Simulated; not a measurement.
# BaNd2NiO5, r2SCAN: a self-consistent calculation at fixed positions

Program: an electronic-structure code (development build), plane waves with its own PAW datasets. The cell is a slab in vacuum. It was generated, and needn't be a real material.

## Input

Lengths are in Å, energies in eV and positions fractional. Keys for the starting density, mixing and convergence are left out.

```yaml
crystal:
  lattice:
    - [3.761404, 0.0, 0.0]
    - [0.029471, -5.802325, 0.0]
    - [0.0, 0.0, 21.1390957]
  atoms:
    - { symbol: Ba, position: [0.070055, 0.064315, 0.40209856] }
    - { symbol: Nd, position: [0.589632, 0.085061, 0.56732921] }
    - { symbol: Nd, position: [0.076771, 0.576441, 0.5122046] }
    - { symbol: Ni, position: [0.551395, 0.572134, 0.40828423] }
    - { symbol: O, position: [0.572387, 0.313527, 0.48937716] }
    - { symbol: O, position: [0.557207, 0.830765, 0.48276255] }
    - { symbol: O, position: [0.110911, 0.313377, 0.59790144] }
    - { symbol: O, position: [0.120718, 0.820264, 0.59660116] }
    - { symbol: O, position: [0.086922, 0.559009, 0.40399912] }
kpoints:
  mp_grid: { grid: [5, 3, 1], shift: [0.5, 0.0, 0.0] }
magnetization:
  spin_polarized: false
scf:
  occupations: { method: gaussian, width: 0.1031 }
  lower_state_search: "off"
hamiltonian:
  pseudopotentials: { kind: paw }
  xc: r2scan
efield:
  axis: 3
  dipole_correction: true
basis:
  ecutwfc: 500
```

## Result

- Free energy: -29346.0550 eV per cell, -3260.6728 eV per atom (its zero depends on the PAW datasets)
- Energy extrapolated to zero smearing: -29346.0126 eV per cell
- Valence electrons: 86
- k-points at the start of the run: 8
- Spin: not polarised

Electrons near each atom are the smooth valence density's integral over a sphere (radii in Å: Ba 1.40, Nd 1.40, Ni 1.38, O 0.95). The spheres may overlap, only waves up to 11 Å⁻¹ are summed, and the values aren't ionic charges.

| Atom | Electrons |
|---|---|
| Ba 1 | 7.33 |
| Nd 2 | 11.59 |
| Nd 3 | 11.61 |
| Ni 4 | 18.09 |
| O 5 | 5.71 |
| O 6 | 5.68 |
| O 7 | 5.57 |
| O 8 | 5.55 |
| O 9 | 5.74 |

Long-wave Fourier components of the smooth valence density, as its integral over the cell times exp(-iG·r), in electrons:

| h k l | d, Å | Re | Im |
|---|---|---|---|
| 0 0 1 | 21.139 | -75.8 | -6.15 |
| 0 0 2 | 10.569 | 49.2 | 9.21 |
| 0 0 3 | 7.046 | -16.9 | -7.90 |
| 0 1 0 | 5.802 | -13.4 | 5.77 |
| 0 1 1 | 5.595 | 17.7 | 5.30 |
| 0 1 -1 | 5.595 | 6.29 | -15.7 |
| 0 0 4 | 5.285 | -9.71 | 3.15 |
| 0 1 2 | 5.086 | -17.7 | -14.0 |
| 0 1 -2 | 5.086 | 1.53 | 21.2 |
| 0 1 3 | 4.479 | 13.7 | 17.8 |
| 0 1 -3 | 4.479 | -7.56 | -20.7 |
| 0 0 5 | 4.228 | 22.9 | 2.71 |
| 0 1 4 | 3.907 | -7.29 | -15.3 |
| 0 1 -4 | 3.907 | 9.88 | 14.6 |

This state isn't known to be the ground state.
